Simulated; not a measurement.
# AgNi2Fe, a composed functional: a self-consistent calculation at fixed positions

Program: an electronic-structure code (development build), plane waves with its own PAW datasets. The cell is a known structure type with other elements put in, at an estimated volume. It was generated, and needn't be a real material.

## Input

Lengths are in Å, energies in eV and positions fractional. Keys for the starting density, mixing and convergence are left out.

```yaml
crystal:
  lattice:
    - [3.177108, 0.0, 0.0]
    - [-1.588554, 2.751459, 0.0]
    - [-1.588554, 0.917149, 6.478067]
  atoms:
    - { symbol: Ag, position: [0.0, 0.0, 0.0] }
    - { symbol: Ni, position: [0.1112, 0.8888, 0.3336] }
    - { symbol: Ni, position: [0.8888, 0.1112, 0.6664] }
    - { symbol: Fe, position: [0.5, 0.5, 0.5] }
kpoints:
  mp_grid: { grid: [7, 7, 3], shift: [0.5, 0.5, 0.5] }
magnetization:
  spin_polarized: false
scf:
  occupations: { method: fermi_dirac }
  lower_state_search: "off"
hamiltonian:
  pseudopotentials: { kind: paw }
  xc:
    exchange: { pbe: { weight: 1.0, kappa: 1.045, mu: 0.2608 } }
    correlation: { pbe: { weight: 1.0, beta: 0.0527 } }
basis:
  ecutwfc: 420
```

## Result

- Free energy: -23853.0095 eV per cell, -5963.2524 eV per atom (its zero depends on the PAW datasets)
- Energy extrapolated to zero smearing: -23852.9204 eV per cell
- Valence electrons: 71
- k-points at the start of the run: 44
- Spin: not polarised

Electrons near each atom are the smooth valence density's integral over a sphere (radii in Å: Ag 1.40, Ni 1.38, Fe 1.40). The spheres may overlap, only waves up to 11 Å⁻¹ are summed, and the values aren't ionic charges.

| Atom | Electrons |
|---|---|
| Ag 1 | 18.36 |
| Ni 2 | 18.35 |
| Ni 3 | 18.35 |
| Fe 4 | 16.88 |

Long-wave Fourier components of the smooth valence density, as its integral over the cell times exp(-iG·r), in electrons:

| h k l | d, Å | Re | Im |
|---|---|---|---|
| 0 0 1 | 6.478 | -14.4 | 0.00 |
| 0 0 2 | 3.239 | 11.3 | 0.00 |
| 0 1 0 | 2.724 | 20.7 | 0.00 |
| 1 0 0 | 2.724 | 20.7 | 0.00 |
| 1 -1 -1 | 2.724 | 20.7 | 0.00 |
| 0 1 1 | 2.647 | 26.4 | 0.00 |
| 1 0 -1 | 2.647 | 26.4 | 0.00 |
| 1 -1 0 | 2.647 | 26.4 | 0.00 |
| 0 1 -1 | 2.394 | -2.36 | 0.00 |
| 1 0 1 | 2.394 | -2.36 | 0.00 |
| 1 -1 -2 | 2.394 | -2.36 | 0.00 |
| 0 1 2 | 2.246 | -21.1 | 0.00 |
| 1 0 -2 | 2.246 | -21.1 | 0.00 |
| 1 -1 1 | 2.246 | -21.1 | 0.00 |

This state isn't known to be the ground state.
